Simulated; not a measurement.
# K2F6FeNa, r2SCAN: a self-consistent calculation at fixed positions

Program: an electronic-structure code (development build), plane waves with its own PAW datasets. The cell is a known structure type with other elements put in, at an estimated volume. It was generated, and needn't be a real material.

## Input

Lengths are in Å, energies in eV and positions fractional. Keys for the starting density, mixing and convergence are left out.

```yaml
crystal:
  lattice:
    - [0.0, 4.178563, 4.178563]
    - [4.178563, 0.0, 4.178563]
    - [4.178563, 4.178563, 0.0]
  atoms:
    - { symbol: K, position: [0.25, 0.25, 0.25] }
    - { symbol: K, position: [0.75, 0.75, 0.75] }
    - { symbol: F, position: [0.762, 0.238, 0.238] }
    - { symbol: F, position: [0.238, 0.762, 0.238] }
    - { symbol: F, position: [0.238, 0.762, 0.762] }
    - { symbol: F, position: [0.762, 0.238, 0.762] }
    - { symbol: F, position: [0.238, 0.238, 0.762] }
    - { symbol: F, position: [0.762, 0.762, 0.238] }
    - { symbol: Fe, position: [0.0, 0.0, 0.0], spin: 4.0 }
    - { symbol: Na, position: [0.5, 0.5, 0.5] }
kpoints:
  mp_grid: { grid: [4, 4, 4], shift: [0.0, 0.0, 0.0] }
magnetization:
  spin_polarized: true
scf:
  occupations: { method: fermi_dirac }
hamiltonian:
  pseudopotentials: { kind: paw }
  xc: r2scan
basis:
  ecutwfc: 500
```

## Result

- Free energy: -13930.0004 eV per cell, -1393.0000 eV per atom (its zero depends on the PAW datasets)
- Energy extrapolated to zero smearing: -13930.0004 eV per cell
- Valence electrons: 85
- k-points at the start of the run: 8
- Spin: collinear
- Total spin moment of the cell: about 5.0 μB

Electrons near each atom are the smooth valence density's integral over a sphere (radii in Å: K 1.40, F 0.96, Fe 1.40, Na 1.40). The spheres may overlap, only waves up to 11 Å⁻¹ are summed, and the values aren't ionic charges. The spin moments are the program's own, from other spheres that don't overlap.

| Atom | Electrons | Spin moment, μB |
|---|---|---|
| K 1 | 7.80 | 0.00 |
| K 2 | 7.80 | 0.00 |
| F 3 | 6.73 | 0.10 |
| F 4 | 6.73 | 0.10 |
| F 5 | 6.73 | 0.10 |
| F 6 | 6.73 | 0.10 |
| F 7 | 6.73 | 0.10 |
| F 8 | 6.73 | 0.10 |
| Fe 9 | 15.58 | 4.06 |
| Na 10 | 8.64 | 0.00 |

Long-wave Fourier components of the smooth valence density, as its integral over the cell times exp(-iG·r), in electrons:

| h k l | d, Å | Re | Im |
|---|---|---|---|
| 0 0 1 | 4.825 | 8.55 | 0.00 |
| 0 1 0 | 4.825 | 8.55 | 0.00 |
| 1 0 0 | 4.825 | 8.55 | 0.00 |
| 1 1 1 | 4.825 | 8.55 | 0.00 |
| 0 1 1 | 4.179 | 20.2 | 0.00 |
| 1 0 1 | 4.179 | 20.2 | 0.00 |
| 1 1 0 | 4.179 | 20.2 | 0.00 |
| 0 1 -1 | 2.955 | 16.8 | 0.00 |
| 1 0 -1 | 2.955 | 16.8 | 0.00 |
| 1 1 2 | 2.955 | 16.8 | 0.00 |
| 1 2 1 | 2.955 | 16.8 | 0.00 |
| 1 -1 0 | 2.955 | 16.8 | 0.00 |
| 2 1 1 | 2.955 | 16.8 | 0.00 |
| 0 1 2 | 2.520 | 3.08 | 0.00 |

This state isn't known to be the ground state.
